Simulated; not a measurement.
# K4P4Na2SbIn, PBE: a self-consistent calculation at fixed positions

Program: an electronic-structure code (development build), plane waves with its own PAW datasets. The cell is a crystal's, with a point defect. It was generated, and needn't be a real material.

## Input

Lengths are in Å, energies in eV and positions fractional. Keys for the starting density, mixing and convergence are left out.

```yaml
crystal:
  lattice:
    - [0.007743, 0.007499, 6.717709]
    - [6.7464, -0.00442, 0.007768]
    - [3.364377, 7.535041, -3.346543]
  atoms:
    - { symbol: K, position: [0.817103, 0.411049, 0.648888] }
    - { symbol: K, position: [0.150365, 0.581281, 0.353669] }
    - { symbol: K, position: [0.686748, 0.08228, 0.355891] }
    - { symbol: K, position: [0.313835, 0.93529, 0.644436] }
    - { symbol: P, position: [0.600056, 0.607467, 0.195717] }
    - { symbol: P, position: [0.410721, 0.372209, 0.81231] }
    - { symbol: P, position: [0.902741, 0.824919, 0.805407] }
    - { symbol: P, position: [0.08257, 0.202174, 0.202137] }
    - { symbol: Na, position: [0.262855, 0.980355, 0.007843] }
    - { symbol: Na, position: [0.745718, 0.989673, 0.999567] }
    - { symbol: Sb, position: [0.777172, 0.512467, 0.997901] }
    - { symbol: In, position: [0.243858, 0.499682, 0.99835] }
kpoints:
  mp_grid: { grid: [3, 3, 3], shift: [0.0, 0.5, 0.0] }
magnetization:
  spin_polarized: false
scf:
  occupations: { method: gaussian, width: 0.0253 }
  lower_state_search: "off"
hamiltonian:
  pseudopotentials: { kind: paw }
  xc: pbe
basis:
  ecutwfc: 420
```

## Result

- Free energy: -24232.4730 eV per cell, -2019.3728 eV per atom (its zero depends on the PAW datasets)
- Energy extrapolated to zero smearing: -24232.4730 eV per cell
- Valence electrons: 102
- k-points at the start of the run: 14
- Spin: not polarised

Electrons near each atom are the smooth valence density's integral over a sphere (radii in Å: K 1.40, P 1.39, Na 1.40, Sb 1.40, In 1.40). The spheres may overlap, only waves up to 11 Å⁻¹ are summed, and the values aren't ionic charges.

| Atom | Electrons |
|---|---|
| K 1 | 7.83 |
| K 2 | 7.84 |
| K 3 | 7.84 |
| K 4 | 7.83 |
| P 5 | 4.37 |
| P 6 | 4.32 |
| P 7 | 4.44 |
| P 8 | 4.44 |
| Na 9 | 8.33 |
| Na 10 | 8.35 |
| Sb 11 | 13.18 |
| In 12 | 11.49 |

Long-wave Fourier components of the smooth valence density, as its integral over the cell times exp(-iG·r), in electrons:

| h k l | d, Å | Re | Im |
|---|---|---|---|
| 0 0 1 | 7.541 | 28.7 | -0.13 |
| 0 1 0 | 6.161 | -10.3 | 0.78 |
| 0 1 1 | 6.155 | -10.6 | 3.64 |
| 1 0 0 | 6.142 | 3.43 | 2.87 |
| 1 0 -1 | 6.131 | 0.33 | 2.64 |
| 1 1 0 | 4.766 | -2.29 | -1.26 |
| 1 -1 -1 | 4.755 | -1.72 | -1.85 |
| 0 1 -1 | 4.034 | -5.71 | 2.13 |
| 1 1 1 | 4.030 | 4.48 | -0.23 |
| 1 0 1 | 4.029 | 0.66 | 0.20 |
| 0 1 2 | 4.029 | -4.63 | 1.62 |
| 1 1 -1 | 4.027 | -12.0 | -1.64 |
| 1 -1 0 | 4.027 | -12.0 | -2.54 |
| 1 0 -2 | 4.021 | 1.89 | -0.27 |

This state isn't known to be the ground state.
